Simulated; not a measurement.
# RuSc, PBE: a self-consistent calculation at fixed positions

Program: an electronic-structure code (development build), plane waves with its own PAW datasets. The cell is a known structure type with other elements put in, then strained and with its atoms displaced. It was generated, and needn't be a real material.

## Input

Lengths are in Å, energies in eV and positions fractional. Keys for the starting density, mixing and convergence are left out.

```yaml
crystal:
  lattice:
    - [3.228929, -0.006498, -0.001052]
    - [-0.006498, 3.238163, -0.00037]
    - [-0.001052, -0.00037, 3.236983]
  atoms:
    - { symbol: Ru, position: [0.989247, 0.988305, 0.006552] }
    - { symbol: Sc, position: [0.531345, 0.543721, 0.514872] }
kpoints:
  mp_grid: { grid: [6, 6, 6], shift: [0.0, 0.0, 0.5] }
magnetization:
  spin_polarized: false
scf:
  occupations: { method: fermi_dirac }
  lower_state_search: "off"
hamiltonian:
  pseudopotentials: { kind: paw }
  xc: pbe
basis:
  ecutwfc: 420
```

## Result

- Free energy: -8015.4476 eV per cell, -4007.7238 eV per atom (its zero depends on the PAW datasets)
- Energy extrapolated to zero smearing: -8015.4216 eV per cell
- Valence electrons: 27
- k-points at the start of the run: 108
- Spin: not polarised

Electrons near each atom are the smooth valence density's integral over a sphere (radii in Å: Ru 1.40, Sc 1.40). The spheres may overlap, only waves up to 11 Å⁻¹ are summed, and the values aren't ionic charges.

| Atom | Electrons |
|---|---|
| Ru 1 | 15.16 |
| Sc 2 | 9.84 |

Long-wave Fourier components of the smooth valence density, as its integral over the cell times exp(-iG·r), in electrons:

| h k l | d, Å | Re | Im |
|---|---|---|---|
| 0 1 0 | 3.238 | 3.82 | 2.63 |
| 0 0 1 | 3.237 | 3.63 | 0.21 |
| 1 0 0 | 3.229 | 3.69 | 2.04 |
| 1 -1 0 | 2.291 | 11.9 | 0.33 |
| 0 1 -1 | 2.290 | 11.8 | -0.05 |
| 0 1 1 | 2.289 | 11.6 | -1.50 |
| 1 0 -1 | 2.287 | 11.8 | 0.28 |
| 1 0 1 | 2.285 | 11.7 | -1.19 |
| 1 1 0 | 2.282 | 11.3 | -1.18 |
| 1 -1 -1 | 1.870 | 1.46 | -0.45 |
| 1 -1 1 | 1.870 | 1.41 | -0.18 |
| 1 1 -1 | 1.866 | 1.57 | 2.27 |
| 1 1 1 | 1.865 | 1.94 | 2.46 |
| 0 2 0 | 1.619 | 6.10 | -0.93 |

This state isn't known to be the ground state.
